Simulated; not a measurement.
# B4Re4La2, r2SCAN with spin-orbit coupling: a self-consistent calculation at fixed positions

Program: an electronic-structure code (development build), plane waves with its own PAW datasets. The cell is a known structure type with other elements put in, at an estimated volume. It was generated, and needn't be a real material.

## Input

Lengths are in Å, energies in eV and positions fractional. Keys for the starting density, mixing and convergence are left out.

```yaml
crystal:
  lattice:
    - [0.0, 3.823569, 0.0]
    - [3.907175, 0.0, 0.0]
    - [1.953588, 1.911785, -9.702911]
  atoms:
    - { symbol: B, position: [0.606, 0.356, 0.288] }
    - { symbol: B, position: [0.394, 0.644, 0.712] }
    - { symbol: Re, position: [0.9629, 0.7129, 0.5742] }
    - { symbol: Re, position: [0.0371, 0.2871, 0.4258] }
    - { symbol: Re, position: [0.4619, 0.2119, 0.5762] }
    - { symbol: Re, position: [0.5381, 0.7881, 0.4238] }
    - { symbol: La, position: [0.165, 0.915, 0.17] }
    - { symbol: La, position: [0.835, 0.085, 0.83] }
    - { symbol: B, position: [0.716, 0.466, 0.068] }
    - { symbol: B, position: [0.284, 0.534, 0.932] }
kpoints:
  mp_grid: { grid: [5, 5, 2], shift: [0.0, 0.0, 0.5] }
magnetization:
  noncollinear: true
  spin_orbit: true
scf:
  occupations: { method: cold, width: 0.0258 }
hamiltonian:
  pseudopotentials: { kind: paw_fr }
  xc: r2scan
basis:
  ecutwfc: 500
```

## Result

- Free energy: -56549.9178 eV per cell, -5654.9918 eV per atom (its zero depends on the PAW datasets)
- Energy extrapolated to zero smearing: -56549.9174 eV per cell
- Valence electrons: 94
- k-points at the start of the run: 25
- Spin: spinor wavefunctions, with every site's spin moment under 0.01 μB

Electrons near each atom are the smooth valence density's integral over a sphere (radii in Å: B 1.15, Re 1.40, La 1.40). The spheres may overlap, only waves up to 11 Å⁻¹ are summed, and the values aren't ionic charges.

| Atom | Electrons |
|---|---|
| B 1 | 2.85 |
| B 2 | 2.85 |
| Re 3 | 14.67 |
| Re 4 | 14.67 |
| Re 5 | 14.64 |
| Re 6 | 14.64 |
| La 7 | 8.34 |
| La 8 | 8.34 |
| B 9 | 2.45 |
| B 10 | 2.45 |

Long-wave Fourier components of the smooth valence density, as its integral over the cell times exp(-iG·r), in electrons:

| h k l | d, Å | Re | Im |
|---|---|---|---|
| 0 0 1 | 9.703 | -36.9 | 0.00 |
| 0 0 2 | 4.851 | 18.8 | 0.00 |
| 0 1 0 | 3.830 | 4.02 | 0.00 |
| 0 1 1 | 3.830 | 4.02 | 0.00 |
| 1 0 1 | 3.751 | -2.05 | 0.00 |
| 1 0 0 | 3.751 | 2.05 | 0.00 |
| 0 1 2 | 3.344 | -0.24 | 0.00 |
| 0 1 -1 | 3.344 | -0.24 | 0.00 |
| 1 0 2 | 3.292 | -5.87 | 0.00 |
| 1 0 -1 | 3.292 | 5.87 | 0.00 |
| 0 0 3 | 3.234 | -11.7 | 0.00 |
| 0 1 -2 | 2.753 | -6.56 | 0.00 |
| 0 1 3 | 2.753 | -6.55 | 0.00 |
| 1 0 3 | 2.724 | -3.80 | 0.00 |

A later search on this cell and these settings reached a lower state, so the state above isn't the ground state.
